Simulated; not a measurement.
# Ba6Zn3N6, PBE: a self-consistent calculation at fixed positions

Program: an electronic-structure code (development build), plane waves with its own PAW datasets. The cell is a slab in vacuum. It was generated, and needn't be a real material.

## Input

Lengths are in Å, energies in eV and positions fractional. Keys for the starting density, mixing and convergence are left out.

```yaml
crystal:
  lattice:
    - [7.206912, 0.0, 0.0]
    - [-1.171157, -3.999297, 0.0]
    - [0.0, 0.0, 23.921833]
  atoms:
    - { symbol: Ba, position: [0.746895, 0.368162, 0.070389] }
    - { symbol: Ba, position: [0.95784, 0.476104, 0.231684] }
    - { symbol: Ba, position: [0.173818, 0.517769, 0.403438] }
    - { symbol: Ba, position: [0.326966, 0.662023, 0.019142] }
    - { symbol: Ba, position: [0.526399, 0.743047, 0.181971] }
    - { symbol: Ba, position: [0.721078, 0.812374, 0.358228] }
    - { symbol: Zn, position: [0.151275, 0.084963, 0.122294] }
    - { symbol: Zn, position: [0.367367, 0.145766, 0.292728] }
    - { symbol: Zn, position: [0.564892, 0.258562, 0.464942] }
    - { symbol: "N", position: [0.405272, 0.19071, 0.103139] }
    - { symbol: "N", position: [0.59312, 0.283392, 0.270879] }
    - { symbol: "N", position: [0.795321, 0.384181, 0.436594] }
    - { symbol: "N", position: [0.901332, 0.958451, 0.15248] }
    - { symbol: "N", position: [0.097916, 0.027227, 0.318927] }
    - { symbol: "N", position: [0.316207, 0.15283, 0.485301] }
kpoints:
  mp_grid: { grid: [3, 5, 1], shift: [0.5, 0.0, 0.0] }
magnetization:
  spin_polarized: false
scf:
  occupations: { method: fermi_dirac }
  lower_state_search: "off"
hamiltonian:
  pseudopotentials: { kind: paw }
  xc: pbe
basis:
  ecutwfc: 420
```

## Result

- Free energy: -47958.2348 eV per cell, -3197.2157 eV per atom (its zero depends on the PAW datasets)
- Energy extrapolated to zero smearing: -47958.0613 eV per cell
- Valence electrons: 126
- k-points at the start of the run: 8
- Spin: not polarised

Electrons near each atom are the smooth valence density's integral over a sphere (radii in Å: Ba 1.40, Zn 1.40, N 1.02). The spheres may overlap, only waves up to 11 Å⁻¹ are summed, and the values aren't ionic charges.

| Atom | Electrons |
|---|---|
| Ba 1 | 7.45 |
| Ba 2 | 7.40 |
| Ba 3 | 7.37 |
| Ba 4 | 7.36 |
| Ba 5 | 7.41 |
| Ba 6 | 7.39 |
| Zn 7 | 11.94 |
| Zn 8 | 12.24 |
| Zn 9 | 12.25 |
| N 10 | 4.77 |
| N 11 | 4.86 |
| N 12 | 4.71 |
| N 13 | 4.69 |
| N 14 | 4.60 |
| N 15 | 4.52 |

Long-wave Fourier components of the smooth valence density, as its integral over the cell times exp(-iG·r), in electrons:

| h k l | d, Å | Re | Im |
|---|---|---|---|
| 0 0 1 | 23.922 | -2.28 | -78.5 |
| 0 0 2 | 11.961 | 1.95 | -1.57 |
| 0 0 3 | 7.974 | -6.28 | -25.9 |
| 1 0 0 | 6.916 | -13.4 | -7.33 |
| 1 0 1 | 6.644 | 3.67 | -2.94 |
| 1 0 -1 | 6.644 | 10.1 | -9.29 |
| 1 0 2 | 5.987 | -11.5 | -5.87 |
| 1 0 -2 | 5.987 | -5.30 | 3.68 |
| 0 0 4 | 5.981 | -0.47 | -0.58 |
| 1 0 3 | 5.225 | 1.33 | -6.31 |
| 1 0 -3 | 5.225 | -0.18 | -3.98 |
| 0 0 5 | 4.784 | -17.4 | -12.0 |
| 1 0 4 | 4.524 | -27.3 | 1.98 |
| 1 0 -4 | 4.524 | -7.53 | -1.83 |

This state isn't known to be the ground state.
